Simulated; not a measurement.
# Cu2Co2P3O14, r2SCAN: a self-consistent calculation at fixed positions

Program: an electronic-structure code (development build), plane waves with its own PAW datasets. The cell is a crystal's, with a point defect. It was generated, and needn't be a real material.

## Input

Lengths are in Å, energies in eV and positions fractional. Keys for the starting density, mixing and convergence are left out.

```yaml
crystal:
  lattice:
    - [4.492548, -2.080753, -4.143065]
    - [2.789653, 2.039678, 4.226103]
    - [-0.839797, -6.275793, 4.242761]
  atoms:
    - { symbol: Cu, position: [0.084226, 0.916025, 0.619875] }
    - { symbol: Cu, position: [0.580768, 0.923882, 0.127833] }
    - { symbol: Co, position: [0.418, 0.283785, 0.299841] }
    - { symbol: Co, position: [0.912602, 0.286661, 0.812043] }
    - { symbol: P, position: [0.444922, 0.406051, 0.867082] }
    - { symbol: P, position: [0.945518, 0.395327, 0.363027] }
    - { symbol: P, position: [0.548681, 0.804614, 0.564721] }
    - { symbol: O, position: [0.193858, 0.236885, 0.806534] }
    - { symbol: O, position: [0.708911, 0.243728, 0.302256] }
    - { symbol: O, position: [0.116636, 0.248657, 0.372991] }
    - { symbol: O, position: [0.619799, 0.267551, 0.879331] }
    - { symbol: O, position: [0.464703, 0.529059, 0.03477] }
    - { symbol: O, position: [0.954669, 0.527561, 0.546199] }
    - { symbol: O, position: [0.047333, 0.548368, 0.194871] }
    - { symbol: O, position: [0.528242, 0.53744, 0.670703] }
    - { symbol: O, position: [0.293365, 0.987318, 0.154953] }
    - { symbol: O, position: [0.7942, 0.987952, 0.652256] }
    - { symbol: O, position: [0.05897, 0.66078, 0.906071] }
    - { symbol: O, position: [0.54543, 0.655743, 0.415682] }
    - { symbol: O, position: [0.396759, 0.976804, 0.540411] }
    - { symbol: O, position: [0.908871, 0.994439, 0.047996] }
kpoints:
  mp_grid: { grid: [3, 4, 3], shift: [0.0, 0.0, 0.0] }
magnetization:
  spin_polarized: false
scf:
  occupations: { method: tetrahedron }
  lower_state_search: "off"
hamiltonian:
  pseudopotentials: { kind: paw }
  xc: r2scan
basis:
  ecutwfc: 500
```

## Result

- Free energy: -33744.8219 eV per cell, -1606.8963 eV per atom (its zero depends on the PAW datasets)
- Valence electrons: 171
- k-points at the start of the run: 19
- Spin: not polarised

Electrons near each atom are the smooth valence density's integral over a sphere (radii in Å: Cu 1.40, Co 1.39, P 1.39, O 0.95). The spheres may overlap, only waves up to 11 Å⁻¹ are summed, and the values aren't ionic charges.

| Atom | Electrons |
|---|---|
| Cu 1 | 18.15 |
| Cu 2 | 18.11 |
| Co 3 | 16.38 |
| Co 4 | 16.45 |
| P 5 | 9.03 |
| P 6 | 9.07 |
| P 7 | 9.43 |
| O 8 | 5.79 |
| O 9 | 5.91 |
| O 10 | 5.86 |
| O 11 | 5.94 |
| O 12 | 5.94 |
| O 13 | 5.79 |
| O 14 | 5.61 |
| O 15 | 5.94 |
| O 16 | 5.39 |
| O 17 | 5.77 |
| O 18 | 5.24 |
| O 19 | 6.02 |
| O 20 | 5.88 |
| O 21 | 5.24 |

Long-wave Fourier components of the smooth valence density, as its integral over the cell times exp(-iG·r), in electrons:

| h k l | d, Å | Re | Im |
|---|---|---|---|
| 0 0 1 | 7.511 | -3.76 | 0.21 |
| 1 0 0 | 6.154 | -3.37 | 0.34 |
| 0 1 0 | 5.268 | 13.7 | -19.5 |
| 1 0 -1 | 5.175 | -3.47 | -24.9 |
| 1 -1 0 | 4.625 | -1.43 | 2.19 |
| 1 0 1 | 4.432 | -12.5 | 44.3 |
| 0 1 1 | 4.362 | -2.99 | -6.32 |
| 0 1 -1 | 4.265 | 0.78 | -3.71 |
| 1 -1 -1 | 4.208 | -13.1 | 10.9 |
| 0 0 2 | 3.755 | -15.2 | -12.5 |
| 1 -1 1 | 3.715 | -10.8 | 21.4 |
| 1 1 0 | 3.577 | 1.44 | -2.60 |
| 1 0 -2 | 3.456 | -1.21 | -2.66 |
| 1 1 -1 | 3.328 | -18.6 | -19.9 |

This state isn't known to be the ground state.
